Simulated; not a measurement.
# Tm4F4Cd2Se4, a composed functional: a self-consistent calculation at fixed positions

Program: an electronic-structure code (development build), plane waves with its own PAW datasets. The cell is a known structure type with other elements put in, at an estimated volume. It was generated, and needn't be a real material.

## Input

Lengths are in Å, energies in eV and positions fractional. Keys for the starting density, mixing and convergence are left out.

```yaml
crystal:
  lattice:
    - [3.965695, 0.0, 0.0]
    - [0.0, 3.965695, 0.0]
    - [0.0, 0.0, 18.243704]
  atoms:
    - { symbol: Tm, position: [0.5, 0.0, 0.18464] }
    - { symbol: Tm, position: [0.5, 0.0, 0.68464] }
    - { symbol: Tm, position: [0.0, 0.5, 0.31536] }
    - { symbol: Tm, position: [0.0, 0.5, 0.81536] }
    - { symbol: F, position: [0.0, 0.0, 0.24891] }
    - { symbol: F, position: [0.5, 0.5, 0.74891] }
    - { symbol: F, position: [0.5, 0.5, 0.25109] }
    - { symbol: F, position: [0.0, 0.0, 0.75109] }
    - { symbol: Cd, position: [0.0, 0.0, 0.0] }
    - { symbol: Cd, position: [0.5, 0.5, 0.5] }
    - { symbol: Se, position: [0.0, 0.5, 0.59314] }
    - { symbol: Se, position: [0.0, 0.5, 0.09314] }
    - { symbol: Se, position: [0.5, 0.0, 0.90686] }
    - { symbol: Se, position: [0.5, 0.0, 0.40686] }
kpoints:
  mp_grid: { grid: [5, 5, 1], shift: [0.5, 0.5, 0.5] }
magnetization:
  spin_polarized: false
scf:
  occupations: { method: fermi_dirac }
  lower_state_search: "off"
hamiltonian:
  pseudopotentials: { kind: paw }
  xc: { exchange: rpw86, correlation: lda }
basis:
  ecutwfc: 420
```

## Result

- Free energy: -94435.8419 eV per cell, -6745.4173 eV per atom (its zero depends on the PAW datasets)
- Energy extrapolated to zero smearing: -94435.1370 eV per cell
- Valence electrons: 224
- k-points at the start of the run: 6
- Spin: not polarised

Electrons near each atom are the smooth valence density's integral over a sphere (radii in Å: Tm 1.40, F 0.96, Cd 1.40, Se 1.40). The spheres may overlap, only waves up to 11 Å⁻¹ are summed, and the values aren't ionic charges.

| Atom | Electrons |
|---|---|
| Tm 1 | 20.94 |
| Tm 2 | 20.94 |
| Tm 3 | 20.94 |
| Tm 4 | 20.94 |
| F 5 | 6.79 |
| F 6 | 6.79 |
| F 7 | 6.79 |
| F 8 | 6.79 |
| Cd 9 | 18.84 |
| Cd 10 | 18.84 |
| Se 11 | 15.13 |
| Se 12 | 15.13 |
| Se 13 | 15.13 |
| Se 14 | 15.13 |

Long-wave Fourier components of the smooth valence density, as its integral over the cell times exp(-iG·r), in electrons:

| h k l | d, Å | Re | Im |
|---|---|---|---|
| 0 0 2 | 9.122 | -24.7 | 0.00 |
| 0 0 4 | 4.561 | 15.2 | 0.00 |
| 0 1 1 | 3.875 | 30.9 | 0.00 |
| 0 1 -1 | 3.875 | 30.9 | 0.00 |
| 1 0 1 | 3.875 | 30.9 | 0.00 |
| 1 0 -1 | 3.875 | 30.9 | 0.00 |
| 0 1 2 | 3.637 | 0.00 | -5.86 |
| 0 1 -2 | 3.637 | 0.00 | 5.86 |
| 1 0 2 | 3.637 | 0.00 | 5.86 |
| 1 0 -2 | 3.637 | 0.00 | -5.86 |
| 0 1 3 | 3.322 | 28.2 | 0.00 |
| 0 1 -3 | 3.322 | 28.2 | 0.00 |
| 1 0 3 | 3.322 | 28.2 | 0.00 |
| 1 0 -3 | 3.322 | 28.2 | 0.00 |

This state isn't known to be the ground state.
